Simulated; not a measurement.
# SnTiO3, revPBE0: a self-consistent calculation at fixed positions

Program: an electronic-structure code (development build), plane waves with its own PAW datasets. The cell is a known structure type with other elements put in, at an estimated volume. It was generated, and needn't be a real material.

## Input

Lengths are in Å, energies in eV and positions fractional. Keys for the starting density, mixing and convergence are left out.

```yaml
crystal:
  lattice:
    - [3.76508833, 0.0, 0.0]
    - [0.0, 3.76508833, 0.0]
    - [0.0, 0.0, 4.03188325]
  atoms:
    - { symbol: Sn, position: [0.0, 0.0, 0.0] }
    - { symbol: Ti, position: [0.5, 0.5, 0.54], spin: 1.0 }
    - { symbol: O, position: [0.5, 0.5, 0.118] }
    - { symbol: O, position: [0.5, 0.0, 0.621] }
    - { symbol: O, position: [0.0, 0.5, 0.621] }
kpoints:
  mp_grid: { grid: [3, 3, 3], shift: [0, 0, 0] }
magnetization:
  spin_polarized: true
scf:
  occupations: { method: fermi_dirac }
hamiltonian:
  pseudopotentials: { kind: paw }
  xc: revpbe0
basis:
  ecutwfc: 420
```

## Result

The hybrid ran on the mesh above. Its free energy and density were then corrected to a 5×5×5 mesh, by adding the change that a revPBE run showed between the two meshes.

- Free energy: -10241.9466 eV per cell, -2048.3893 eV per atom (its zero depends on the PAW datasets)
- Valence electrons: 44
- k-points at the start of the run: 6
- Spin: collinear, with every site's spin moment under 0.01 μB

Electrons near each atom are the smooth valence density's integral over a sphere (radii in Å: Sn 1.40, Ti 1.40, O 0.95). The spheres may overlap, only waves up to 11 Å⁻¹ are summed, and the values aren't ionic charges.

| Atom | Electrons |
|---|---|
| Sn 1 | 12.02 |
| Ti 2 | 12.65 |
| O 3 | 5.82 |
| O 4 | 5.83 |
| O 5 | 5.83 |

Long-wave Fourier components of the smooth valence density, as the integral over the cell of the density times exp(-iG·r), in electrons:

| h k l | d, Å | Re | Im |
|---|---|---|---|
| 0 0 1 | 4.032 | -2.17 | 5.68 |
| 0 1 0 | 3.765 | -3.82 | 0.00 |
| 1 0 0 | 3.765 | -3.82 | 0.00 |
| 0 1 1 | 2.752 | 10.8 | 1.18 |
| 0 1 -1 | 2.752 | 10.8 | -1.18 |
| 1 0 1 | 2.752 | 10.8 | 1.18 |
| 1 0 -1 | 2.752 | 10.8 | -1.18 |
| 1 1 0 | 2.662 | 9.57 | 0.00 |
| 1 -1 0 | 2.662 | 9.57 | 0.00 |
| 1 1 1 | 2.222 | 8.43 | -5.93 |
| 1 1 -1 | 2.222 | 8.43 | 5.93 |
| 1 -1 1 | 2.222 | 8.43 | -5.93 |
| 1 -1 -1 | 2.222 | 8.43 | 5.93 |
| 0 0 2 | 2.016 | 10.0 | -11.6 |

This state isn't known to be the ground state. A hybrid can settle in a wrong state on a partly filled d or f shell, so these values are doubtful.
